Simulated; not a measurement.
# Se2, r2SCAN: a self-consistent calculation at fixed positions

Program: an electronic-structure code (development build), plane waves with its own PAW datasets. The system is an isolated atom, molecule or cluster in a periodic box.

## Input

Lengths are in Å, energies in eV and positions fractional. Keys for the starting density, mixing and convergence are left out.

```yaml
crystal:
  lattice:
    - [13.484598, 0.0, 0.0]
    - [0.0, 11.452735, 0.0]
    - [0.0, 0.0, 11.872097]
  atoms:
    - { symbol: Se, position: [0.046867, 0.637188, 0.972607] }
    - { symbol: Se, position: [0.203173, 0.838055, 0.914756] }
kpoints:
  mp_grid: { grid: [1, 1, 1], shift: [0.0, 0.0, 0.0] }
magnetization:
  spin_polarized: false
scf:
  occupations: { method: fermi_dirac }
  lower_state_search: "off"
hamiltonian:
  pseudopotentials: { kind: paw }
  xc: r2scan
basis:
  ecutwfc: 500
```

## Result

- Free energy: -10951.2858 eV per cell, -5475.6429 eV per atom (its zero depends on the PAW datasets)
- Energy extrapolated to zero smearing: -10951.1418 eV per cell
- Valence electrons: 32
- k-points at the start of the run: 1
- Spin: not polarised

Electrons near each atom are the smooth valence density's integral over a sphere (radii in Å: Se 1.40). The spheres may overlap, only waves up to 11 Å⁻¹ are summed, and the values aren't ionic charges.

| Atom | Electrons |
|---|---|
| Se 1 | 14.44 |
| Se 2 | 14.44 |

Long-wave Fourier components of the smooth valence density, as its integral over the cell times exp(-iG·r), in electrons:

| h k l | d, Å | Re | Im |
|---|---|---|---|
| 1 0 0 | 13.485 | 19.5 | -19.5 |
| 0 0 1 | 11.872 | 28.6 | 10.6 |
| 0 1 0 | 11.453 | -1.95 | 25.0 |
| 1 0 1 | 8.911 | 26.2 | -12.1 |
| 1 0 -1 | 8.911 | 9.93 | -21.6 |
| 1 1 0 | 8.729 | 8.63 | 10.1 |
| 1 -1 0 | 8.729 | -22.7 | -19.4 |
| 0 1 1 | 8.243 | -11.3 | 24.6 |
| 0 1 -1 | 8.243 | 5.65 | 19.9 |
| 1 1 1 | 7.033 | 6.03 | 16.3 |
| 1 1 -1 | 7.033 | 6.91 | 3.86 |
| 1 -1 1 | 7.033 | -13.6 | -24.3 |
| 1 -1 -1 | 7.033 | -27.4 | -10.1 |
| 2 0 0 | 6.742 | 0.00 | -16.3 |

This state isn't known to be the ground state.
